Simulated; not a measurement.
# Ge4Se4, r2SCAN: a self-consistent calculation at fixed positions

Program: an electronic-structure code (development build), plane waves with its own PAW datasets. The cell is a known structure type with other elements put in, at an estimated volume. It was generated, and needn't be a real material.

## Input

Lengths are in Å, energies in eV and positions fractional. Keys for the starting density, mixing and convergence are left out.

```yaml
crystal:
  lattice:
    - [5.383091, 0.0, 0.0]
    - [0.0, 5.383091, 0.0]
    - [0.0, 0.0, 5.383091]
  atoms:
    - { symbol: Ge, position: [0.841, 0.841, 0.841] }
    - { symbol: Ge, position: [0.659, 0.159, 0.341] }
    - { symbol: Ge, position: [0.341, 0.659, 0.159] }
    - { symbol: Ge, position: [0.159, 0.341, 0.659] }
    - { symbol: Se, position: [0.142, 0.142, 0.142] }
    - { symbol: Se, position: [0.358, 0.858, 0.642] }
    - { symbol: Se, position: [0.642, 0.358, 0.858] }
    - { symbol: Se, position: [0.858, 0.642, 0.358] }
kpoints:
  mp_grid: { grid: [4, 4, 4], shift: [0.0, 0.0, 0.0] }
magnetization:
  spin_polarized: false
scf:
  occupations: { method: fermi_dirac }
  lower_state_search: "off"
hamiltonian:
  pseudopotentials: { kind: paw }
  xc: r2scan
basis:
  ecutwfc: 500
```

## Result

- Free energy: -39121.5903 eV per cell, -4890.1988 eV per atom (its zero depends on the PAW datasets)
- Energy extrapolated to zero smearing: -39121.5768 eV per cell
- Valence electrons: 120
- k-points at the start of the run: 11
- Spin: not polarised

Electrons near each atom are the smooth valence density's integral over a sphere (radii in Å: Ge 1.40, Se 1.40). The spheres may overlap, only waves up to 11 Å⁻¹ are summed, and the values aren't ionic charges.

| Atom | Electrons |
|---|---|
| Ge 1 | 12.53 |
| Ge 2 | 12.53 |
| Ge 3 | 12.53 |
| Ge 4 | 12.53 |
| Se 5 | 14.97 |
| Se 6 | 14.97 |
| Se 7 | 14.97 |
| Se 8 | 14.97 |

Long-wave Fourier components of the smooth valence density, as the integral over the cell of the density times exp(-iG·r), in electrons:

| h k l | d, Å | Re | Im |
|---|---|---|---|
| 0 1 1 | 3.806 | 0.00 | -4.68 |
| 0 1 -1 | 3.806 | 0.00 | -4.68 |
| 1 0 1 | 3.806 | 0.00 | -4.68 |
| 1 0 -1 | 3.806 | 0.00 | 4.68 |
| 1 1 0 | 3.806 | 0.00 | -4.68 |
| 1 -1 0 | 3.806 | 0.00 | -4.68 |
| 1 1 1 | 3.108 | 17.2 | -2.24 |
| 1 1 -1 | 3.108 | 17.2 | 2.24 |
| 1 -1 1 | 3.108 | 17.2 | 2.24 |
| 1 -1 -1 | 3.108 | 17.2 | -2.24 |
| 0 0 2 | 2.692 | -23.5 | 0.00 |
| 0 2 0 | 2.692 | -23.5 | 0.00 |
| 2 0 0 | 2.692 | -23.5 | 0.00 |
| 0 1 2 | 2.407 | 0.00 | -6.11 |

This state isn't known to be the ground state.
